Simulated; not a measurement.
# Th2Se6Mn2, PBE: a self-consistent calculation at fixed positions

Program: an electronic-structure code (development build), plane waves with its own PAW datasets. The cell is disordered. It was generated, and needn't be a real material.

## Input

Lengths are in Å, energies in eV and positions fractional. Keys for the starting density, mixing and convergence are left out.

```yaml
crystal:
  lattice:
    - [6.385589, -0.794903, 0.41108]
    - [-0.417898, 7.43142, 0.741714]
    - [1.006491, -1.04969, 5.72003]
  atoms:
    - { symbol: Th, position: [0.354554, 0.924718, 0.810539] }
    - { symbol: Th, position: [0.866096, 0.487863, 0.016901] }
    - { symbol: Se, position: [0.670606, 0.402874, 0.563507] }
    - { symbol: Se, position: [0.085364, 0.341881, 0.408938] }
    - { symbol: Mn, position: [0.440597, 0.14636, 0.31057] }
    - { symbol: Mn, position: [0.203613, 0.703259, 0.339556] }
    - { symbol: Se, position: [0.633339, 0.829722, 0.276721] }
    - { symbol: Se, position: [0.35346, 0.399664, 0.959504] }
    - { symbol: Se, position: [0.012621, 0.996647, 0.305244] }
    - { symbol: Se, position: [0.806263, 0.760139, 0.642943] }
kpoints:
  mp_grid: { grid: [3, 3, 3], shift: [0.0, 0.0, 0.0] }
magnetization:
  spin_polarized: false
scf:
  occupations: { method: fermi_dirac }
  lower_state_search: "off"
hamiltonian:
  pseudopotentials: { kind: paw }
  xc: pbe
basis:
  ecutwfc: 420
```

## Result

- Free energy: -67077.4981 eV per cell, -6707.7498 eV per atom (its zero depends on the PAW datasets)
- Energy extrapolated to zero smearing: -67077.2334 eV per cell
- Valence electrons: 150
- k-points at the start of the run: 14
- Spin: not polarised

Electrons near each atom are the smooth valence density's integral over a sphere (radii in Å: Th 1.40, Se 1.40, Mn 1.40). The spheres may overlap, only waves up to 11 Å⁻¹ are summed, and the values aren't ionic charges.

| Atom | Electrons |
|---|---|
| Th 1 | 8.37 |
| Th 2 | 8.39 |
| Se 3 | 14.95 |
| Se 4 | 14.95 |
| Mn 5 | 13.99 |
| Mn 6 | 14.08 |
| Se 7 | 14.96 |
| Se 8 | 14.85 |
| Se 9 | 14.98 |
| Se 10 | 14.95 |

Long-wave Fourier components of the smooth valence density, as its integral over the cell times exp(-iG·r), in electrons:

| h k l | d, Å | Re | Im |
|---|---|---|---|
| 0 1 0 | 7.360 | -5.92 | 4.41 |
| 1 0 0 | 6.164 | -1.83 | -1.50 |
| 0 0 1 | 5.704 | -28.0 | -31.7 |
| 1 -1 0 | 5.132 | 13.5 | -9.44 |
| 1 0 1 | 4.805 | -27.6 | -20.9 |
| 0 1 -1 | 4.620 | -4.02 | 15.3 |
| 0 1 1 | 4.405 | -7.31 | -22.2 |
| 1 1 0 | 4.403 | -17.0 | 4.64 |
| 1 -1 1 | 4.359 | 18.1 | 9.08 |
| 1 0 -1 | 3.758 | 3.67 | -6.33 |
| 1 1 1 | 3.755 | 3.24 | 9.36 |
| 0 2 0 | 3.680 | -7.80 | 34.0 |
| 1 -1 -1 | 3.434 | -11.0 | -0.78 |
| 1 -2 0 | 3.399 | 16.5 | -0.11 |

This state isn't known to be the ground state.
